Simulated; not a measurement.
# Sb4Th2, a composed functional: a self-consistent calculation at fixed positions

Program: an electronic-structure code (development build), plane waves with its own PAW datasets. The cell is strained, with displaced atoms. It was generated, and needn't be a real material.

## Input

Lengths are in Å, energies in eV and positions fractional. Keys for the starting density, mixing and convergence are left out.

```yaml
crystal:
  lattice:
    - [4.310199, -0.073063, -0.014129]
    - [-0.073063, 4.360964, 0.054688]
    - [-0.029771, 0.115231, 9.383797]
  atoms:
    - { symbol: Sb, position: [0.055136, 0.027944, 0.003006] }
    - { symbol: Sb, position: [0.514083, 0.511466, 0.008285] }
    - { symbol: Th, position: [0.011981, 0.410272, 0.297797] }
    - { symbol: Th, position: [0.519941, 0.970398, 0.704351] }
    - { symbol: Sb, position: [0.012691, 0.525874, 0.657788] }
    - { symbol: Sb, position: [0.492207, 0.964668, 0.373765] }
kpoints:
  mp_grid: { grid: [4, 4, 2], shift: [0.5, 0.0, 0.0] }
magnetization:
  spin_polarized: false
scf:
  occupations: { method: fermi_dirac }
  lower_state_search: "off"
hamiltonian:
  pseudopotentials: { kind: paw }
  xc:
    exchange: { pbe: { weight: 1.0, kappa: 0.657, mu: 0.2011 } }
    correlation: pbesol
basis:
  ecutwfc: 420
```

## Result

- Free energy: -52320.7399 eV per cell, -8720.1233 eV per atom (its zero depends on the PAW datasets)
- Energy extrapolated to zero smearing: -52320.7074 eV per cell
- Valence electrons: 84
- k-points at the start of the run: 16
- Spin: not polarised

Electrons near each atom are the smooth valence density's integral over a sphere (radii in Å: Sb 1.40, Th 1.40). The spheres may overlap, only waves up to 11 Å⁻¹ are summed, and the values aren't ionic charges.

| Atom | Electrons |
|---|---|
| Sb 1 | 13.14 |
| Sb 2 | 13.13 |
| Th 3 | 8.54 |
| Th 4 | 8.58 |
| Sb 5 | 13.38 |
| Sb 6 | 13.39 |

Long-wave Fourier components of the smooth valence density, as its integral over the cell times exp(-iG·r), in electrons:

| h k l | d, Å | Re | Im |
|---|---|---|---|
| 0 0 1 | 9.382 | 4.37 | 0.80 |
| 0 0 2 | 4.691 | 6.42 | -0.55 |
| 0 1 0 | 4.358 | 0.68 | 0.88 |
| 1 0 0 | 4.308 | -0.64 | -3.98 |
| 0 1 1 | 3.990 | -5.86 | -8.92 |
| 1 0 -1 | 3.924 | 1.84 | -7.84 |
| 0 1 -1 | 3.916 | 2.02 | 2.73 |
| 1 0 1 | 3.907 | 0.23 | 4.01 |
| 0 1 2 | 3.233 | 4.05 | 13.7 |
| 1 0 -2 | 3.182 | -4.25 | 10.4 |
| 1 0 2 | 3.164 | -3.77 | -14.8 |
| 0 1 -2 | 3.154 | 1.88 | -14.3 |
| 0 0 3 | 3.127 | 40.3 | -6.91 |
| 1 -1 0 | 3.117 | -7.12 | 2.79 |

This state isn't known to be the ground state.
